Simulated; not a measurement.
# Li2Be2B2O6, PBEsol: a self-consistent calculation at fixed positions

Program: an electronic-structure code (development build), plane waves with its own PAW datasets. The cell is a slab in vacuum. It was generated, and needn't be a real material.

## Input

Lengths are in Å, energies in eV and positions fractional. Keys for the starting density, mixing and convergence are left out.

```yaml
crystal:
  lattice:
    - [6.128986, 0.0, 0.0]
    - [1.735448, -4.461887, 0.0]
    - [0.0, 0.0, 14.593489]
  atoms:
    - { symbol: Li, position: [0.180717, 0.228643, 0.061585] }
    - { symbol: Li, position: [0.91053, 0.188499, 0.208521] }
    - { symbol: Be, position: [0.442728, 0.086573, 0.236073] }
    - { symbol: Be, position: [0.65803, 0.345129, 0.034221] }
    - { symbol: B, position: [0.335073, 0.648192, 0.156462] }
    - { symbol: B, position: [0.808036, 0.765325, 0.122974] }
    - { symbol: O, position: [0.298614, 0.953895, 0.170389] }
    - { symbol: O, position: [0.805942, 0.496153, 0.104842] }
    - { symbol: O, position: [0.370471, 0.431803, 0.22714] }
    - { symbol: O, position: [0.774088, 0.968399, 0.046987] }
    - { symbol: O, position: [0.763438, 0.887944, 0.207621] }
    - { symbol: O, position: [0.38326, 0.518756, 0.07672] }
kpoints:
  mp_grid: { grid: [3, 4, 1], shift: [0.0, 0.5, 0.0] }
magnetization:
  spin_polarized: false
scf:
  occupations: { method: cold, width: 0.2593 }
  lower_state_search: "off"
hamiltonian:
  pseudopotentials: { kind: paw }
  xc: pbesol
basis:
  ecutwfc: 420
```

## Result

- Free energy: -4266.1542 eV per cell, -355.5129 eV per atom (its zero depends on the PAW datasets)
- Energy extrapolated to zero smearing: -4266.1542 eV per cell
- Valence electrons: 52
- k-points at the start of the run: 6
- Spin: not polarised

Electrons near each atom are the smooth valence density's integral over a sphere (radii in Å: Li 1.40, Be 1.31, B 1.15, O 0.95). The spheres may overlap, only waves up to 11 Å⁻¹ are summed, and the values aren't ionic charges.

| Atom | Electrons |
|---|---|
| Li 1 | 2.69 |
| Li 2 | 2.91 |
| Be 3 | 3.42 |
| Be 4 | 2.91 |
| B 5 | 5.32 |
| B 6 | 5.44 |
| O 7 | 5.88 |
| O 8 | 5.93 |
| O 9 | 5.85 |
| O 10 | 5.79 |
| O 11 | 5.86 |
| O 12 | 5.94 |

Long-wave Fourier components of the smooth valence density, as its integral over the cell times exp(-iG·r), in electrons:

| h k l | d, Å | Re | Im |
|---|---|---|---|
| 0 0 1 | 14.594 | 30.0 | -35.6 |
| 0 0 2 | 7.297 | -5.58 | -32.1 |
| 1 0 0 | 5.712 | -5.62 | 3.21 |
| 1 0 1 | 5.319 | -2.06 | 8.88 |
| 1 0 -1 | 5.319 | -1.82 | -0.47 |
| 0 0 3 | 4.864 | -13.3 | -7.58 |
| 1 0 2 | 4.498 | 4.76 | 7.23 |
| 1 0 -2 | 4.498 | 0.77 | 2.48 |
| 0 1 0 | 4.462 | -0.62 | 2.45 |
| 1 1 0 | 4.367 | 1.10 | 6.57 |
| 0 1 1 | 4.267 | 0.75 | 1.64 |
| 0 1 -1 | 4.267 | -3.27 | 1.72 |
| 1 1 1 | 4.184 | 4.70 | 2.21 |
| 1 1 -1 | 4.184 | -2.78 | 2.84 |

This state isn't known to be the ground state.
